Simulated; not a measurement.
# Er4Te3N2, PBE: a self-consistent calculation at fixed positions

Program: an electronic-structure code (development build), plane waves with its own PAW datasets. The cell is a known structure type with other elements put in, then strained and with its atoms displaced. It was generated, and needn't be a real material.

## Input

Lengths are in Å, energies in eV and positions fractional. Keys for the starting density, mixing and convergence are left out.

```yaml
crystal:
  lattice:
    - [1.0e-05, 4.090788, 6.0e-06]
    - [6.917688, -2.045377, 7.5e-05]
    - [0.034149, 2.045382, -8.175096]
  atoms:
    - { symbol: Er, position: [0.107275, 0.87017, 0.629126] }
    - { symbol: Er, position: [0.874081, 0.154737, 0.377675] }
    - { symbol: Te, position: [0.990826, 0.028586, 0.001452] }
    - { symbol: "N", position: [0.27413, 0.9396, 0.350108] }
    - { symbol: "N", position: [0.697959, 0.069045, 0.638932] }
    - { symbol: Te, position: [0.39958, 0.557006, 0.764198] }
    - { symbol: Te, position: [0.579086, 0.441476, 0.253439] }
    - { symbol: Er, position: [0.294042, 0.718773, 0.155313] }
    - { symbol: Er, position: [0.706275, 0.286048, 0.838767] }
kpoints:
  mp_grid: { grid: [5, 3, 3], shift: [0.5, 0.0, 0.0] }
magnetization:
  spin_polarized: false
scf:
  occupations: { method: fermi_dirac }
  lower_state_search: "off"
hamiltonian:
  pseudopotentials: { kind: paw }
  xc: pbe
basis:
  ecutwfc: 420
```

## Result

- Free energy: -70062.2093 eV per cell, -7784.6899 eV per atom (its zero depends on the PAW datasets)
- Energy extrapolated to zero smearing: -70061.1819 eV per cell
- Valence electrons: 146
- k-points at the start of the run: 23
- Spin: not polarised

Electrons near each atom are the smooth valence density's integral over a sphere (radii in Å: Er 1.40, Te 1.40, N 1.02). The spheres may overlap, only waves up to 11 Å⁻¹ are summed, and the values aren't ionic charges.

| Atom | Electrons |
|---|---|
| Er 1 | 19.95 |
| Er 2 | 20.02 |
| Te 3 | 14.21 |
| N 4 | 4.67 |
| N 5 | 4.74 |
| Te 6 | 14.28 |
| Te 7 | 14.28 |
| Er 8 | 20.05 |
| Er 9 | 20.12 |

Long-wave Fourier components of the smooth valence density, as its integral over the cell times exp(-iG·r), in electrons:

| h k l | d, Å | Re | Im |
|---|---|---|---|
| 0 0 1 | 8.175 | 3.29 | 0.64 |
| 0 1 0 | 6.918 | 12.6 | -4.77 |
| 0 1 1 | 5.292 | -10.2 | 1.79 |
| 0 1 -1 | 5.270 | -17.2 | -0.32 |
| 0 0 2 | 4.088 | -27.9 | 1.80 |
| 1 0 1 | 3.816 | -15.6 | -0.58 |
| 1 -1 0 | 3.816 | -11.4 | 2.30 |
| 1 0 0 | 3.814 | 5.73 | 0.67 |
| 1 -1 1 | 3.814 | 12.9 | 4.87 |
| 0 1 2 | 3.526 | 80.8 | -6.66 |
| 0 1 -2 | 3.513 | -18.4 | 2.77 |
| 0 2 0 | 3.459 | -4.36 | -1.94 |
| 0 2 1 | 3.190 | -17.5 | -1.01 |
| 1 -1 -1 | 3.186 | -13.3 | 1.85 |

This state isn't known to be the ground state.
